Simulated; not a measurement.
# Ce12Ga3Br12, PBE: a self-consistent calculation at fixed positions

Program: an electronic-structure code (development build), plane waves with its own PAW datasets. The cell is a crystal's, with a point defect. It was generated, and needn't be a real material.

## Input

Lengths are in Å, energies in eV and positions fractional. Keys for the starting density, mixing and convergence are left out.

```yaml
crystal:
  lattice:
    - [11.892354, 5.996246, -0.033588]
    - [-0.028034, 12.04856, 0.076173]
    - [-0.035837, 0.038086, 5.966656]
  atoms:
    - { symbol: Ce, position: [0.233628, 0.147886, 0.965588] }
    - { symbol: Ce, position: [0.2564, 0.626168, 0.999798] }
    - { symbol: Ce, position: [0.74824, 0.356496, 0.023811] }
    - { symbol: Ce, position: [0.758288, 0.860275, 0.989338] }
    - { symbol: Ce, position: [0.012193, 0.231667, 0.504965] }
    - { symbol: Ce, position: [0.98323, 0.749617, 0.49231] }
    - { symbol: Ce, position: [0.479578, 0.030032, 0.473466] }
    - { symbol: Ce, position: [0.50266, 0.492731, 0.475385] }
    - { symbol: Ce, position: [0.250744, 0.376426, 0.496959] }
    - { symbol: Ce, position: [0.253496, 0.873304, 0.489766] }
    - { symbol: Ce, position: [0.741141, 0.134536, 0.509733] }
    - { symbol: Ce, position: [0.759737, 0.608989, 0.541548] }
    - { symbol: Ga, position: [0.260905, 0.134971, 0.489873] }
    - { symbol: Ga, position: [0.26029, 0.614277, 0.527129] }
    - { symbol: Ga, position: [0.744793, 0.371187, 0.529011] }
    - { symbol: Br, position: [0.248367, 0.365094, 0.994902] }
    - { symbol: Br, position: [0.232229, 0.901342, 0.008629] }
    - { symbol: Br, position: [0.750208, 0.10863, 0.019342] }
    - { symbol: Br, position: [0.753983, 0.620643, 0.956187] }
    - { symbol: Br, position: [0.991229, 0.232226, 0.994034] }
    - { symbol: Br, position: [0.984788, 0.759082, 0.994059] }
    - { symbol: Br, position: [0.494903, 0.011478, 0.023301] }
    - { symbol: Br, position: [0.484714, 0.521849, 0.980425] }
    - { symbol: Br, position: [0.01337, 0.004229, 0.500766] }
    - { symbol: Br, position: [0.995194, 0.498781, 0.510837] }
    - { symbol: Br, position: [0.508736, 0.248663, 0.503567] }
    - { symbol: Br, position: [0.50342, 0.769058, 0.524072] }
kpoints:
  mp_grid: { grid: [2, 2, 3], shift: [0.5, 0.5, 0.5] }
magnetization:
  spin_polarized: false
scf:
  occupations: { method: fermi_dirac, width: 0.0589 }
  lower_state_search: "off"
hamiltonian:
  pseudopotentials: { kind: paw }
  xc: pbe
basis:
  ecutwfc: 420
```

## Result

- Free energy: -123681.0113 eV per cell, -4580.7782 eV per atom (its zero depends on the PAW datasets)
- Energy extrapolated to zero smearing: -123680.2563 eV per cell
- Valence electrons: 267
- k-points at the start of the run: 6
- Spin: not polarised

Electrons near each atom are the smooth valence density's integral over a sphere (radii in Å: Ce 1.40, Ga 1.40, Br 1.40). The spheres may overlap, only waves up to 11 Å⁻¹ are summed, and the values aren't ionic charges.

| Atom | Electrons |
|---|---|
| Ce 1 | 9.39 |
| Ce 2 | 9.36 |
| Ce 3 | 9.34 |
| Ce 4 | 9.37 |
| Ce 5 | 9.38 |
| Ce 6 | 9.31 |
| Ce 7 | 9.46 |
| Ce 8 | 9.35 |
| Ce 9 | 9.36 |
| Ce 10 | 9.34 |
| Ce 11 | 9.35 |
| Ce 12 | 9.47 |
| Ga 13 | 12.34 |
| Ga 14 | 12.16 |
| Ga 15 | 12.21 |
| Br 16 | 6.20 |
| Br 17 | 6.16 |
| Br 18 | 6.18 |
| Br 19 | 6.28 |
| Br 20 | 6.19 |
| Br 21 | 6.20 |
| Br 22 | 6.18 |
| Br 23 | 6.20 |
| Br 24 | 6.20 |
| Br 25 | 6.19 |
| Br 26 | 6.24 |
| Br 27 | 6.13 |

Long-wave Fourier components of the smooth valence density, as its integral over the cell times exp(-iG·r), in electrons:

| h k l | d, Å | Re | Im |
|---|---|---|---|
| 1 0 0 | 11.906 | -0.22 | -13.2 |
| 0 1 0 | 10.770 | -7.81 | -15.6 |
| 1 1 0 | 10.730 | 7.71 | -6.86 |
| 1 -1 0 | 6.642 | -2.36 | -11.8 |
| 2 1 0 | 6.614 | 4.02 | 7.85 |
| 1 2 0 | 6.024 | -49.1 | -2.30 |
| 0 0 1 | 5.966 | -49.7 | 6.13 |
| 2 0 0 | 5.953 | -50.2 | 5.76 |
| 0 2 0 | 5.385 | -3.89 | -17.6 |
| 2 2 0 | 5.365 | 7.28 | 6.50 |
| 1 0 -1 | 5.360 | 6.47 | 9.54 |
| 1 0 1 | 5.308 | 0.74 | 15.2 |
| 0 1 1 | 5.256 | 6.83 | 5.22 |
| 1 1 1 | 5.227 | -2.77 | 5.95 |

This state isn't known to be the ground state.
